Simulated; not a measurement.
# Cl8Nb2, PBE: a self-consistent calculation at fixed positions

Program: an electronic-structure code (development build), plane waves with its own PAW datasets. The cell is strained, with displaced atoms. It was generated, and needn't be a real material.

## Input

Lengths are in Å, energies in eV and positions fractional. Keys for the starting density, mixing and convergence are left out.

```yaml
crystal:
  lattice:
    - [-0.145791, 6.899253, 0.140987]
    - [4.075891, -3.442019, 4.3528]
    - [4.345298, 3.268087, -4.452512]
  atoms:
    - { symbol: Cl, position: [0.666034, 0.164282, 0.877653] }
    - { symbol: Cl, position: [0.330575, 0.780888, 0.142821] }
    - { symbol: Cl, position: [0.262975, 0.723538, 0.695133] }
    - { symbol: Cl, position: [0.222087, 0.245914, 0.289177] }
    - { symbol: Cl, position: [0.756901, 0.278641, 0.285061] }
    - { symbol: Cl, position: [0.782866, 0.771613, 0.700494] }
    - { symbol: Cl, position: [0.198819, 0.249638, 0.811691] }
    - { symbol: Cl, position: [0.769883, 0.777531, 0.164781] }
    - { symbol: Nb, position: [0.180155, 0.977429, 0.007738] }
    - { symbol: Nb, position: [0.7934, 0.001856, 0.997455] }
kpoints:
  mp_grid: { grid: [3, 3, 3], shift: [0.0, 0.0, 0.0] }
magnetization:
  spin_polarized: false
scf:
  occupations: { method: fermi_dirac }
  lower_state_search: "off"
hamiltonian:
  pseudopotentials: { kind: paw }
  xc: pbe
basis:
  ecutwfc: 420
```

## Result

- Free energy: -17750.9643 eV per cell, -1775.0964 eV per atom (its zero depends on the PAW datasets)
- Energy extrapolated to zero smearing: -17750.9583 eV per cell
- Valence electrons: 82
- k-points at the start of the run: 14
- Spin: not polarised

Electrons near each atom are the smooth valence density's integral over a sphere (radii in Å: Cl 1.28, Nb 1.40). The spheres may overlap, only waves up to 11 Å⁻¹ are summed, and the values aren't ionic charges.

| Atom | Electrons |
|---|---|
| Cl 1 | 6.40 |
| Cl 2 | 6.23 |
| Cl 3 | 6.16 |
| Cl 4 | 6.19 |
| Cl 5 | 6.21 |
| Cl 6 | 6.26 |
| Cl 7 | 6.25 |
| Cl 8 | 6.56 |
| Nb 9 | 11.31 |
| Nb 10 | 11.97 |

Long-wave Fourier components of the smooth valence density, as the integral over the cell of the density times exp(-iG·r), in electrons:

| h k l | d, Å | Re | Im |
|---|---|---|---|
| 0 0 1 | 6.303 | 28.2 | -0.75 |
| 0 1 0 | 5.954 | 25.2 | 1.89 |
| 1 0 0 | 5.566 | 6.01 | 0.78 |
| 1 -1 0 | 5.435 | 5.46 | 5.04 |
| 1 -1 1 | 5.354 | 1.51 | 2.39 |
| 1 0 1 | 5.228 | 5.71 | 2.67 |
| 0 1 -1 | 4.468 | 25.1 | 0.22 |
| 0 1 1 | 4.201 | 17.2 | 1.46 |
| 1 0 -1 | 3.573 | 1.68 | 1.31 |
| 1 -1 -1 | 3.467 | 3.73 | 0.90 |
| 2 -1 1 | 3.445 | -13.0 | -0.01 |
| 1 -1 2 | 3.405 | 0.07 | -2.64 |
| 1 1 0 | 3.388 | 4.02 | 1.82 |
| 1 -2 1 | 3.341 | -0.28 | -3.46 |

This state isn't known to be the ground state.
